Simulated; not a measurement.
# Ti4Mn2, PBE: a self-consistent calculation at fixed positions

Program: an electronic-structure code (development build), plane waves with its own PAW datasets. The cell is a known structure type with other elements put in, at an estimated volume. It was generated, and needn't be a real material.

## Input

Lengths are in Å, energies in eV and positions fractional. Keys for the starting density, mixing and convergence are left out.

```yaml
crystal:
  lattice:
    - [2.02863341, 3.51369324, 0.0]
    - [-2.02863341, 3.51369324, 0.0]
    - [0.0, 0.0, 5.04109981]
  atoms:
    - { symbol: Ti, position: [0.3333, 0.3334, 0.75] }
    - { symbol: Ti, position: [0.6666, 0.6667, 0.25] }
    - { symbol: Ti, position: [0.0, 0.0, 0.0] }
    - { symbol: Ti, position: [0.0, 0.0, 0.5] }
    - { symbol: Mn, position: [0.3333, 0.3334, 0.25] }
    - { symbol: Mn, position: [0.6666, 0.6667, 0.75] }
kpoints:
  mp_grid: { grid: [5, 5, 4], shift: [0.0, 0.0, 0.5] }
magnetization:
  spin_polarized: true
  magnetic_field: -66.65
scf:
  occupations: { method: fermi_dirac }
hamiltonian:
  pseudopotentials: { kind: paw }
  xc: pbe
basis:
  ecutwfc: 420
```

## Result

- Free energy: -17793.8084 eV per cell, -2965.6347 eV per atom (its zero depends on the PAW datasets)
- Energy extrapolated to zero smearing: -17793.6451 eV per cell
- Valence electrons: 78
- k-points at the start of the run: 18
- Spin: collinear
- Total spin moment of the cell: about -1.3 μB

Electrons near each atom are the smooth valence density's integral over a sphere (radii in Å: Ti 1.40, Mn 1.40). The spheres may overlap, only waves up to 11 Å⁻¹ are summed, and the values aren't ionic charges. The spin moments are the program's own, from other spheres that don't overlap.

| Atom | Electrons | Spin moment, μB |
|---|---|---|
| Ti 1 | 11.76 | 0.02 |
| Ti 2 | 11.76 | 0.02 |
| Ti 3 | 11.63 | -0.01 |
| Ti 4 | 11.63 | -0.01 |
| Mn 5 | 15.35 | -0.62 |
| Mn 6 | 15.35 | -0.62 |

Long-wave Fourier components of the smooth valence density, as its integral over the cell times exp(-iG·r), in electrons:

| h k l | d, Å | Re | Im |
|---|---|---|---|
| 0 1 0 | 3.514 | -3.18 | 0.01 |
| 1 0 0 | 3.514 | -3.18 | -0.01 |
| 1 1 0 | 3.514 | -3.17 | 0.00 |
| 0 1 1 | 2.883 | -5.34 | 0.00 |
| 0 1 -1 | 2.883 | 5.34 | 0.00 |
| 1 0 1 | 2.883 | -5.34 | 0.00 |
| 1 0 -1 | 2.883 | 5.34 | 0.00 |
| 1 1 1 | 2.883 | 5.34 | 0.00 |
| 1 1 -1 | 2.883 | -5.34 | 0.00 |
| 0 0 2 | 2.521 | -18.6 | 0.00 |
| 0 1 2 | 2.048 | 22.5 | 0.00 |
| 0 1 -2 | 2.048 | 22.5 | 0.00 |
| 1 0 2 | 2.048 | 22.5 | 0.00 |
| 1 0 -2 | 2.048 | 22.5 | 0.00 |

This state isn't known to be the ground state.
